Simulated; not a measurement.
# SrPb3, PBE: a self-consistent calculation at fixed positions

Program: an electronic-structure code (development build), plane waves with its own PAW datasets. The cell is a known structure type with other elements put in, then strained and with its atoms displaced. It was generated, and needn't be a real material.

## Input

Lengths are in Å, energies in eV and positions fractional. Keys for the starting density, mixing and convergence are left out.

```yaml
crystal:
  lattice:
    - [4.880138, -0.044802, 0.045855]
    - [-0.044802, 4.934302, 0.073186]
    - [0.045855, 0.073186, 4.779858]
  atoms:
    - { symbol: Sr, position: [0.013644, 0.040086, 0.990007] }
    - { symbol: Pb, position: [0.020425, 0.504799, 0.537615] }
    - { symbol: Pb, position: [0.5364, 0.985586, 0.532366] }
    - { symbol: Pb, position: [0.460587, 0.517101, 0.993131] }
kpoints:
  mp_grid: { grid: [4, 4, 4], shift: [0.5, 0.5, 0.0] }
magnetization:
  spin_polarized: false
scf:
  occupations: { method: fermi_dirac }
  lower_state_search: "off"
hamiltonian:
  pseudopotentials: { kind: paw }
  xc: pbe
basis:
  ecutwfc: 420
```

## Result

- Free energy: -39264.3477 eV per cell, -9816.0869 eV per atom (its zero depends on the PAW datasets)
- Energy extrapolated to zero smearing: -39264.3281 eV per cell
- Valence electrons: 52
- k-points at the start of the run: 32
- Spin: not polarised

Electrons near each atom are the smooth valence density's integral over a sphere (radii in Å: Sr 1.40, Pb 1.40). The spheres may overlap, only waves up to 11 Å⁻¹ are summed, and the values aren't ionic charges.

| Atom | Electrons |
|---|---|
| Sr 1 | 8.14 |
| Pb 2 | 12.09 |
| Pb 3 | 12.07 |
| Pb 4 | 12.09 |

Long-wave Fourier components of the smooth valence density, as its integral over the cell times exp(-iG·r), in electrons:

| h k l | d, Å | Re | Im |
|---|---|---|---|
| 0 1 0 | 4.932 | -3.89 | 0.68 |
| 1 0 0 | 4.879 | -3.19 | -2.18 |
| 0 0 1 | 4.778 | -3.16 | 5.54 |
| 1 -1 0 | 3.501 | -3.37 | 7.46 |
| 0 1 1 | 3.485 | -3.56 | -1.75 |
| 1 0 1 | 3.447 | -3.10 | -3.09 |
| 1 1 0 | 3.437 | -3.42 | 1.94 |
| 1 0 -1 | 3.381 | -3.04 | -3.62 |
| 0 1 -1 | 3.381 | -3.19 | -1.09 |
| 1 1 1 | 2.837 | 24.1 | -4.94 |
| 1 -1 -1 | 2.834 | 24.9 | 2.76 |
| 1 -1 1 | 2.814 | 23.1 | -2.09 |
| 1 1 -1 | 2.745 | 23.9 | 0.04 |
| 0 2 0 | 2.466 | 20.5 | -2.20 |

This state isn't known to be the ground state.
